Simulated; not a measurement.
# P4Co8, PBE: a self-consistent calculation at fixed positions

Program: an electronic-structure code (development build), plane waves with its own PAW datasets. The cell is strained, with displaced atoms. It was generated, and needn't be a real material.

## Input

Lengths are in Å, energies in eV and positions fractional. Keys for the starting density, mixing and convergence are left out.

```yaml
crystal:
  lattice:
    - [6.463298, -0.080734, -0.107896]
    - [-0.068981, 5.549895, 0.030339]
    - [-0.057361, 0.018877, 3.525778]
  atoms:
    - { symbol: P, position: [0.135042, 0.245384, 0.2739] }
    - { symbol: P, position: [0.871769, 0.759287, 0.717139] }
    - { symbol: P, position: [0.625901, 0.252191, 0.750733] }
    - { symbol: P, position: [0.371392, 0.739293, 0.240252] }
    - { symbol: Co, position: [0.063396, 0.857529, 0.24671] }
    - { symbol: Co, position: [0.949733, 0.141814, 0.753048] }
    - { symbol: Co, position: [0.566241, 0.642251, 0.752951] }
    - { symbol: Co, position: [0.428524, 0.352762, 0.248813] }
    - { symbol: Co, position: [0.834633, 0.461894, 0.254204] }
    - { symbol: Co, position: [0.166582, 0.541222, 0.732855] }
    - { symbol: Co, position: [0.336454, 0.018716, 0.743876] }
    - { symbol: Co, position: [0.663085, 0.973632, 0.253896] }
kpoints:
  mp_grid: { grid: [3, 3, 5], shift: [0.5, 0.0, 0.0] }
magnetization:
  spin_polarized: false
scf:
  occupations: { method: fermi_dirac }
  lower_state_search: "off"
hamiltonian:
  pseudopotentials: { kind: paw }
  xc: pbe
basis:
  ecutwfc: 420
```

## Result

- Free energy: -44038.0200 eV per cell, -3669.8350 eV per atom (its zero depends on the PAW datasets)
- Energy extrapolated to zero smearing: -44037.8096 eV per cell
- Valence electrons: 156
- k-points at the start of the run: 23
- Spin: not polarised

Electrons near each atom are the smooth valence density's integral over a sphere (radii in Å: P 1.39, Co 1.39). The spheres may overlap, only waves up to 11 Å⁻¹ are summed, and the values aren't ionic charges.

| Atom | Electrons |
|---|---|
| P 1 | 5.80 |
| P 2 | 5.64 |
| P 3 | 5.45 |
| P 4 | 5.59 |
| Co 5 | 17.77 |
| Co 6 | 17.72 |
| Co 7 | 17.70 |
| Co 8 | 17.80 |
| Co 9 | 17.02 |
| Co 10 | 17.14 |
| Co 11 | 17.16 |
| Co 12 | 17.10 |

Long-wave Fourier components of the smooth valence density, as its integral over the cell times exp(-iG·r), in electrons:

| h k l | d, Å | Re | Im |
|---|---|---|---|
| 1 0 0 | 6.459 | 0.29 | -1.95 |
| 0 1 0 | 5.548 | 1.06 | 0.76 |
| 1 -1 0 | 4.261 | 3.69 | -0.20 |
| 1 1 0 | 4.158 | 5.32 | -0.82 |
| 0 0 1 | 3.524 | -2.51 | -0.11 |
| 2 0 0 | 3.230 | 11.3 | -1.00 |
| 1 0 -1 | 3.137 | -19.6 | 0.81 |
| 1 0 1 | 3.052 | 17.9 | 1.07 |
| 0 1 1 | 2.989 | -1.93 | -0.06 |
| 0 1 -1 | 2.961 | 3.79 | -0.22 |
| 2 -1 0 | 2.822 | -27.1 | -0.16 |
| 0 2 0 | 2.774 | 27.5 | 0.42 |
| 2 1 0 | 2.762 | 31.6 | -2.15 |
| 1 -1 -1 | 2.756 | 26.4 | -0.75 |

This state isn't known to be the ground state.
